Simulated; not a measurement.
# Cl3Ti, a composed functional: a self-consistent calculation at fixed positions

Program: an electronic-structure code (development build), plane waves with its own PAW datasets. The cell is a known structure type with other elements put in, then strained and with its atoms displaced. It was generated, and needn't be a real material.

## Input

Lengths are in Å, energies in eV and positions fractional. Keys for the starting density, mixing and convergence are left out.

```yaml
crystal:
  lattice:
    - [4.922531, -0.000599, 0.006989]
    - [-0.000599, 4.95083, 0.035199]
    - [0.006989, 0.035199, 5.020682]
  atoms:
    - { symbol: Cl, position: [0.54149, 0.042687, 0.053877] }
    - { symbol: Cl, position: [0.987512, 0.522109, 0.015969] }
    - { symbol: Cl, position: [0.958162, 0.973378, 0.457739] }
    - { symbol: Ti, position: [0.066847, 0.044876, 0.999036], spin: 1.0 }
kpoints:
  mp_grid: { grid: [4, 4, 4], shift: [0, 0, 0] }
magnetization:
  spin_polarized: true
scf:
  occupations: { method: fermi_dirac }
hamiltonian:
  pseudopotentials: { kind: paw }
  xc:
    exchange: pbe
    correlation: pbe
    exx: { coeff: 0.165, omega: 0.297 }
basis:
  ecutwfc: 420
```

## Result

- Free energy: -5744.5731 eV per cell, -1436.1433 eV per atom (its zero depends on the PAW datasets)
- Energy extrapolated to zero smearing: -5744.5722 eV per cell
- Valence electrons: 33
- k-points at the start of the run: 36
- Spin: collinear
- Total spin moment of the cell: about 1.0 μB

Electrons near each atom are the smooth valence density's integral over a sphere (radii in Å: Cl 1.28, Ti 1.40). The spheres may overlap, only waves up to 11 Å⁻¹ are summed, and the values aren't ionic charges. The spin moments are the program's own, from other spheres that don't overlap.

| Atom | Electrons | Spin moment, μB |
|---|---|---|
| Cl 1 | 6.26 | -0.01 |
| Cl 2 | 6.24 | -0.01 |
| Cl 3 | 6.23 | -0.01 |
| Ti 4 | 10.60 | 0.83 |

Long-wave Fourier components of the smooth valence density, as its integral over the cell times exp(-iG·r), in electrons:

| h k l | d, Å | Re | Im |
|---|---|---|---|
| 0 0 1 | 5.020 | 14.7 | -3.82 |
| 0 1 0 | 4.950 | 14.2 | -2.42 |
| 1 0 0 | 4.923 | 13.9 | -0.60 |
| 0 1 1 | 3.550 | 3.07 | -5.48 |
| 1 0 1 | 3.520 | 4.21 | -3.13 |
| 1 0 -1 | 3.510 | 2.93 | -2.82 |
| 0 1 -1 | 3.500 | 3.36 | -1.35 |
| 1 -1 0 | 3.491 | 3.73 | -1.64 |
| 1 1 0 | 3.490 | 1.94 | -1.03 |
| 1 1 1 | 2.882 | -2.74 | -3.57 |
| 1 -1 -1 | 2.877 | -2.56 | -2.49 |
| 1 -1 1 | 2.856 | -2.49 | -1.44 |
| 1 1 -1 | 2.850 | -4.41 | -4.46 |
| 0 0 2 | 2.510 | 12.9 | -0.71 |

This state isn't known to be the ground state.
